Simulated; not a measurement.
# TiS2Li, a composed functional: a self-consistent calculation at fixed positions

Program: an electronic-structure code (development build), plane waves with its own PAW datasets. The cell is strained, with displaced atoms. It was generated, and needn't be a real material.

## Input

Lengths are in Å, energies in eV and positions fractional. Keys for the starting density, mixing and convergence are left out.

```yaml
crystal:
  lattice:
    - [3.330055, 0.006187, 0.003028]
    - [-1.659669, 2.878618, -0.009151]
    - [0.005064, -0.014747, 5.586651]
  atoms:
    - { symbol: Ti, position: [0.980881, 0.985549, 5.3e-05], spin: 1.0 }
    - { symbol: S, position: [0.290213, 0.614557, 0.236804], spin: 0.0 }
    - { symbol: S, position: [0.656171, 0.350984, 0.738615], spin: 0.0 }
    - { symbol: Li, position: [0.070428, 0.04499, 0.497521], spin: 0.0 }
kpoints:
  mp_grid: { grid: [6, 6, 3], shift: [0, 0, 0] }
magnetization:
  spin_polarized: true
scf:
  occupations: { method: fermi_dirac }
hamiltonian:
  pseudopotentials: { kind: paw }
  xc:
    exchange: pbe
    correlation: pbe
    exx: { coeff: 0.414, omega: 0.11 }
basis:
  ecutwfc: 420
```

## Result

- Free energy: -4515.3861 eV per cell, -1128.8465 eV per atom (its zero depends on the PAW datasets)
- Energy extrapolated to zero smearing: -4515.3861 eV per cell
- Valence electrons: 27
- k-points at the start of the run: 56
- Spin: collinear
- Total spin moment of the cell: about 1.0 μB

Electrons near each atom are the smooth valence density's integral over a sphere (radii in Å: Ti 1.40, S 1.32, Li 1.40). The spheres may overlap, only waves up to 11 Å⁻¹ are summed, and the values aren't ionic charges. The spin moments are the program's own, from other spheres that don't overlap.

| Atom | Electrons | Spin moment, μB |
|---|---|---|
| Ti 1 | 11.35 | 0.70 |
| S 2 | 5.74 | 0.01 |
| S 3 | 5.67 | 0.00 |
| Li 4 | 3.53 | 0.00 |

Long-wave Fourier components of the smooth valence density, as its integral over the cell times exp(-iG·r), in electrons:

| h k l | d, Å | Re | Im |
|---|---|---|---|
| 0 0 1 | 5.587 | 7.61 | -0.02 |
| 1 0 0 | 2.888 | 6.65 | -0.32 |
| 0 1 0 | 2.882 | 5.40 | -0.26 |
| 1 -1 0 | 2.879 | 6.90 | -0.21 |
| 0 0 2 | 2.793 | 3.86 | -0.70 |
| 1 0 -1 | 2.567 | 8.31 | 1.88 |
| 0 1 -1 | 2.567 | 1.75 | 1.00 |
| 1 0 1 | 2.564 | 1.24 | 0.59 |
| 1 -1 1 | 2.563 | 8.18 | 0.94 |
| 0 1 1 | 2.555 | 7.39 | 1.58 |
| 1 -1 -1 | 2.555 | 1.03 | 0.55 |
| 0 1 -2 | 2.011 | 7.21 | -0.07 |
| 1 -1 2 | 2.009 | 6.95 | 0.08 |
| 1 0 -2 | 2.009 | 6.81 | -0.09 |

This state isn't known to be the ground state.
